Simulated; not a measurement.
# CrSi2, a composed functional: a self-consistent calculation at fixed positions

Program: an electronic-structure code (development build), plane waves with its own PAW datasets. The cell is a known structure type with other elements put in, at an estimated volume. It was generated, and needn't be a real material.

## Input

Lengths are in Å, energies in eV and positions fractional. Keys for the starting density, mixing and convergence are left out.

```yaml
crystal:
  lattice:
    - [0.0, 3.1344416, 0.0]
    - [3.1344416, 0.0, 0.0]
    - [1.5672203, 1.5672203, -3.84997513]
  atoms:
    - { symbol: Cr, position: [0.0, 0.0, 0.0], spin: 3.0 }
    - { symbol: Si, position: [0.333, 0.333, 0.334] }
    - { symbol: Si, position: [0.667, 0.667, 0.666] }
kpoints:
  mp_grid: { grid: [6, 6, 5], shift: [0, 0, 0] }
magnetization:
  spin_polarized: true
scf:
  occupations: { method: fermi_dirac }
hamiltonian:
  pseudopotentials: { kind: paw }
  xc:
    exchange: pbe
    correlation: pbe
    exx: { coeff: 0.42, omega: 0.335 }
basis:
  ecutwfc: 420
```

## Result

- Free energy: -4648.7480 eV per cell, -1549.5827 eV per atom (its zero depends on the PAW datasets)
- Energy extrapolated to zero smearing: -4648.7472 eV per cell
- Valence electrons: 22
- k-points at the start of the run: 55
- Spin: collinear, with every site's spin moment under 0.01 μB

Electrons near each atom are the smooth valence density's integral over a sphere (radii in Å: Cr 1.40, Si 1.40). The spheres may overlap, only waves up to 11 Å⁻¹ are summed, and the values aren't ionic charges.

| Atom | Electrons |
|---|---|
| Cr 1 | 13.84 |
| Si 2 | 3.72 |
| Si 3 | 3.72 |

Long-wave Fourier components of the smooth valence density, as the integral over the cell of the density times exp(-iG·r), in electrons:

| h k l | d, Å | Re | Im |
|---|---|---|---|
| 0 0 1 | 3.850 | 9.02 | 0.00 |
| 0 1 0 | 2.903 | 8.28 | 0.00 |
| 0 1 1 | 2.903 | 8.28 | 0.00 |
| 1 0 0 | 2.903 | 8.28 | 0.00 |
| 1 0 1 | 2.903 | 8.28 | 0.00 |
| 1 1 1 | 2.216 | 7.70 | 0.00 |
| 1 -1 0 | 2.216 | 7.70 | 0.00 |
| 0 1 2 | 1.986 | 6.35 | 0.00 |
| 0 1 -1 | 1.986 | 6.35 | 0.00 |
| 1 0 2 | 1.986 | 6.35 | 0.00 |
| 1 0 -1 | 1.986 | 6.35 | 0.00 |
| 0 0 2 | 1.925 | 6.16 | 0.00 |
| 1 1 0 | 1.921 | 6.23 | 0.00 |
| 1 1 2 | 1.921 | 6.23 | 0.00 |

This state isn't known to be the ground state.
